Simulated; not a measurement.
# S4GaInCdSe, PBE: a self-consistent calculation at fixed positions

Program: an electronic-structure code (development build), plane waves with its own PAW datasets. The cell is a crystal's, with a point defect. It was generated, and needn't be a real material.

## Input

Lengths are in Å, energies in eV and positions fractional. Keys for the starting density, mixing and convergence are left out.

```yaml
crystal:
  lattice:
    - [4.054358, 0.013319, 0.053231]
    - [-2.015644, 3.524886, -0.013034]
    - [0.173017, 0.050974, 13.503139]
  atoms:
    - { symbol: S, position: [0.997558, 0.99357, 0.342338] }
    - { symbol: S, position: [0.32225, 0.661235, 0.106809] }
    - { symbol: Ga, position: [0.337131, 0.651327, 0.282502] }
    - { symbol: In, position: [0.340805, 0.662651, 0.803113] }
    - { symbol: Cd, position: [0.006961, 0.014299, 0.532846] }
    - { symbol: S, position: [0.666733, 0.344162, 0.919719] }
    - { symbol: S, position: [0.329401, 0.673973, 0.610239] }
    - { symbol: Se, position: [0.019388, 0.932942, 0.021486] }
kpoints:
  mp_grid: { grid: [5, 5, 2], shift: [0.5, 0.5, 0.0] }
magnetization:
  spin_polarized: false
scf:
  occupations: { method: fermi_dirac }
  lower_state_search: "off"
hamiltonian:
  pseudopotentials: { kind: paw }
  xc: pbe
basis:
  ecutwfc: 420
```

## Result

- Free energy: -26713.4532 eV per cell, -3339.1817 eV per atom (its zero depends on the PAW datasets)
- Energy extrapolated to zero smearing: -26713.3942 eV per cell
- Valence electrons: 86
- k-points at the start of the run: 26
- Spin: not polarised

Electrons near each atom are the smooth valence density's integral over a sphere (radii in Å: S 1.32, Ga 1.40, In 1.40, Cd 1.40, Se 1.40). The spheres may overlap, only waves up to 11 Å⁻¹ are summed, and the values aren't ionic charges.

| Atom | Electrons |
|---|---|
| S 1 | 5.32 |
| S 2 | 5.25 |
| Ga 3 | 11.94 |
| In 4 | 11.35 |
| Cd 5 | 18.72 |
| S 6 | 5.22 |
| S 7 | 5.34 |
| Se 8 | 14.86 |

Long-wave Fourier components of the smooth valence density, as its integral over the cell times exp(-iG·r), in electrons:

| h k l | d, Å | Re | Im |
|---|---|---|---|
| 0 0 1 | 13.499 | -0.11 | -0.59 |
| 0 0 2 | 6.750 | 13.8 | -0.49 |
| 0 0 3 | 4.500 | 1.14 | 11.3 |
| 0 1 0 | 3.531 | 13.6 | 21.9 |
| 1 0 0 | 3.525 | 15.4 | -20.6 |
| 1 -1 0 | 3.506 | 15.5 | 13.7 |
| 1 0 1 | 3.433 | -8.98 | -0.60 |
| 0 1 1 | 3.423 | -4.33 | 3.64 |
| 0 1 -1 | 3.410 | -10.4 | 4.77 |
| 1 -1 1 | 3.409 | -5.72 | -9.91 |
| 1 0 -1 | 3.389 | -3.47 | 2.42 |
| 1 -1 -1 | 3.378 | -9.55 | -6.72 |
| 0 0 4 | 3.375 | 18.7 | -33.6 |
| 1 0 2 | 3.159 | 28.3 | 1.75 |

This state isn't known to be the ground state.
